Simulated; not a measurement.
# Pd2Mn6N2, PBE: a self-consistent calculation at fixed positions

Program: an electronic-structure code (development build), plane waves with its own PAW datasets. The cell is strained, with displaced atoms. It was generated, and needn't be a real material.

## Input

Lengths are in Å, energies in eV and positions fractional. Keys for the starting density, mixing and convergence are left out.

```yaml
crystal:
  lattice:
    - [3.908959, 0.006203, -3.780629]
    - [-0.01282, 4.064313, -0.019023]
    - [3.943206, -0.031843, 3.814875]
  atoms:
    - { symbol: Pd, position: [0.994814, 0.997142, 0.002793] }
    - { symbol: Pd, position: [0.490787, 0.988526, 0.485346] }
    - { symbol: Mn, position: [0.249233, 0.500179, 0.760033] }
    - { symbol: Mn, position: [0.745296, 0.492153, 0.253668] }
    - { symbol: Mn, position: [0.999665, 0.996754, 0.500684] }
    - { symbol: Mn, position: [0.504743, 0.994014, 0.000217] }
    - { symbol: Mn, position: [0.262259, 0.502168, 0.237062] }
    - { symbol: Mn, position: [0.745192, 0.53108, 0.760055] }
    - { symbol: "N", position: [0.996752, 0.507719, 0.507305] }
    - { symbol: "N", position: [0.504469, 0.502558, 0.011373] }
kpoints:
  mp_grid: { grid: [4, 5, 4], shift: [0.0, 0.5, 0.0] }
magnetization:
  spin_polarized: false
scf:
  occupations: { method: fermi_dirac }
  lower_state_search: "off"
hamiltonian:
  pseudopotentials: { kind: paw }
  xc: pbe
basis:
  ecutwfc: 420
```

## Result

- Free energy: -38106.2708 eV per cell, -3810.6271 eV per atom (its zero depends on the PAW datasets)
- Energy extrapolated to zero smearing: -38105.9824 eV per cell
- Valence electrons: 136
- k-points at the start of the run: 42
- Spin: not polarised

Electrons near each atom are the smooth valence density's integral over a sphere (radii in Å: Pd 1.40, Mn 1.40, N 1.02). The spheres may overlap, only waves up to 11 Å⁻¹ are summed, and the values aren't ionic charges.

| Atom | Electrons |
|---|---|
| Pd 1 | 17.33 |
| Pd 2 | 17.32 |
| Mn 3 | 14.80 |
| Mn 4 | 14.95 |
| Mn 5 | 14.68 |
| Mn 6 | 14.76 |
| Mn 7 | 15.16 |
| Mn 8 | 15.09 |
| N 9 | 5.04 |
| N 10 | 5.24 |

Long-wave Fourier components of the smooth valence density, as its integral over the cell times exp(-iG·r), in electrons:

| h k l | d, Å | Re | Im |
|---|---|---|---|
| 0 0 1 | 5.483 | 2.50 | -1.79 |
| 1 0 0 | 5.435 | -1.72 | 0.27 |
| 0 1 0 | 4.064 | -3.77 | 4.18 |
| 1 0 1 | 3.926 | -4.09 | 2.89 |
| 1 0 -1 | 3.797 | -4.09 | -2.14 |
| 0 1 -1 | 3.283 | 0.52 | 0.60 |
| 1 1 0 | 3.259 | 0.10 | -0.74 |
| 1 -1 0 | 3.251 | 2.89 | 0.86 |
| 0 1 1 | 3.247 | -4.37 | -1.45 |
| 1 -1 1 | 2.833 | 8.28 | 4.38 |
| 1 1 1 | 2.815 | 7.80 | -0.40 |
| 1 1 -1 | 2.788 | 8.30 | 5.34 |
| 1 -1 -1 | 2.761 | 8.53 | -0.11 |
| 0 0 2 | 2.742 | 8.08 | 2.07 |

This state isn't known to be the ground state.
